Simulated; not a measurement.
# NbPd3, a composed functional: a self-consistent calculation at fixed positions

Program: an electronic-structure code (development build), plane waves with its own PAW datasets. The cell matches entry 1538101 of the Crystallography Open Database, at 1.042 times its volume per atom.

## Input

Lengths are in Å, energies in eV and positions fractional. Keys for the starting density, mixing and convergence are left out.

```yaml
crystal:
  lattice:
    - [-1.97443903, 1.97443903, 4.01122876]
    - [1.97443903, -1.97443903, 4.01122876]
    - [1.97443903, 1.97443903, -4.01122876]
  atoms:
    - { symbol: Nb, position: [0.0, 0.0, 0.0] }
    - { symbol: Pd, position: [0.75, 0.25, 0.5] }
    - { symbol: Pd, position: [0.25, 0.75, 0.5] }
    - { symbol: Pd, position: [0.5, 0.5, 0.0] }
kpoints:
  mp_grid: { grid: [5, 5, 6], shift: [0.0, 0.0, 0.5] }
magnetization:
  spin_polarized: false
scf:
  occupations: { method: fermi_dirac, width: 0.0821 }
  lower_state_search: "off"
hamiltonian:
  pseudopotentials: { kind: paw }
  xc:
    exchange: { pbe: { weight: 1.0, kappa: 0.775, mu: 0.2202 } }
    correlation: pbesol
basis:
  ecutwfc: 420
```

## Result

- Free energy: -25506.0815 eV per cell, -6376.5204 eV per atom (its zero depends on the PAW datasets)
- Energy extrapolated to zero smearing: -25506.0562 eV per cell
- Valence electrons: 67
- k-points at the start of the run: 45
- Spin: not polarised

Electrons near each atom are the smooth valence density's integral over a sphere (radii in Å: Nb 1.40, Pd 1.40). The spheres may overlap, only waves up to 11 Å⁻¹ are summed, and the values aren't ionic charges.

| Atom | Electrons |
|---|---|
| Nb 1 | 11.23 |
| Pd 2 | 17.45 |
| Pd 3 | 17.45 |
| Pd 4 | 17.47 |

Long-wave Fourier components of the smooth valence density, as its integral over the cell times exp(-iG·r), in electrons:

| h k l | d, Å | Re | Im |
|---|---|---|---|
| 1 1 -1 | 4.011 | -5.26 | 0.00 |
| 0 1 -1 | 3.543 | -5.17 | 0.00 |
| 1 0 0 | 3.543 | -5.17 | 0.00 |
| 0 1 0 | 3.543 | -5.17 | 0.00 |
| 1 0 -1 | 3.543 | -5.17 | 0.00 |
| 0 0 1 | 2.792 | -4.78 | 0.00 |
| 1 -1 0 | 2.792 | -4.78 | 0.00 |
| 0 2 -1 | 2.292 | 31.3 | 0.00 |
| 1 1 0 | 2.292 | 31.3 | 0.00 |
| 1 1 -2 | 2.292 | 31.3 | 0.00 |
| 2 0 -1 | 2.292 | 31.3 | 0.00 |
| 1 2 -2 | 2.214 | -4.10 | 0.00 |
| 1 2 -1 | 2.214 | -4.10 | 0.00 |
| 2 1 -2 | 2.214 | -4.10 | 0.00 |

This state isn't known to be the ground state.
